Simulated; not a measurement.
# CsMnO3, HSE06: a self-consistent calculation at fixed positions

Program: an electronic-structure code (development build), plane waves with its own PAW datasets. The cell is a known structure type with other elements put in, at an estimated volume. It was generated, and needn't be a real material.

## Input

Lengths are in Å, energies in eV and positions fractional. Keys for the starting density, mixing and convergence are left out.

```yaml
crystal:
  lattice:
    - [4.11776079, 0.0, 0.0]
    - [0.0, 4.11776079, 0.0]
    - [0.0, 0.0, 4.14185728]
  atoms:
    - { symbol: Cs, position: [0.0, 0.0, 0.0] }
    - { symbol: Mn, position: [0.5, 0.5, 0.5021], spin: 4.5 }
    - { symbol: O, position: [0.5, 0.5, 0.9847] }
    - { symbol: O, position: [0.5, 0.0, 0.513] }
    - { symbol: O, position: [0.0, 0.5, 0.513] }
kpoints:
  mp_grid: { grid: [3, 3, 3], shift: [0, 0, 0] }
magnetization:
  spin_polarized: true
scf:
  occupations: { method: fermi_dirac, width: 0.1046 }
hamiltonian:
  pseudopotentials: { kind: paw }
  xc: hse06
basis:
  ecutwfc: 420
```

## Result

The hybrid ran on the mesh above. Its free energy and density were then corrected to a 5×5×4 mesh, by adding the change that a PBE run showed between the two meshes.

- Free energy: -11271.8541 eV per cell, -2254.3708 eV per atom (its zero depends on the PAW datasets)
- Valence electrons: 42
- Spin: collinear
- Total spin moment of the cell: about 2.0 μB

Electrons near each atom are the smooth valence density's integral over a sphere (radii in Å: Cs 1.40, Mn 1.40, O 0.95). The spheres may overlap, only waves up to 11 Å⁻¹ are summed, and the values aren't ionic charges. The spin moments are the program's own, from other spheres that don't overlap.

| Atom | Electrons | Spin moment, μB |
|---|---|---|
| Cs 1 | 6.79 | -0.07 |
| Mn 2 | 14.48 | 3.55 |
| O 3 | 5.46 | -0.79 |
| O 4 | 5.61 | -0.20 |
| O 5 | 5.46 | -0.80 |

Long-wave Fourier components of the smooth valence density, as its integral over the cell times exp(-iG·r), in electrons:

| h k l | d, Å | Re | Im |
|---|---|---|---|
| 0 0 1 | 4.142 | -12.1 | 1.50 |
| 0 1 0 | 4.118 | -11.9 | 0.00 |
| 1 0 0 | 4.118 | -12.1 | 0.00 |
| 0 1 1 | 2.920 | 8.35 | -0.56 |
| 0 1 -1 | 2.920 | 8.35 | 0.56 |
| 1 0 1 | 2.920 | 8.78 | -0.57 |
| 1 0 -1 | 2.920 | 8.78 | 0.57 |
| 1 1 0 | 2.912 | 8.30 | 0.00 |
| 1 -1 0 | 2.912 | 8.30 | 0.00 |
| 1 1 1 | 2.382 | 3.78 | -0.13 |
| 1 1 -1 | 2.382 | 3.78 | 0.13 |
| 1 -1 1 | 2.382 | 3.78 | -0.13 |
| 1 -1 -1 | 2.382 | 3.78 | 0.13 |
| 0 0 2 | 2.071 | 17.5 | -0.61 |

This state isn't known to be the ground state.
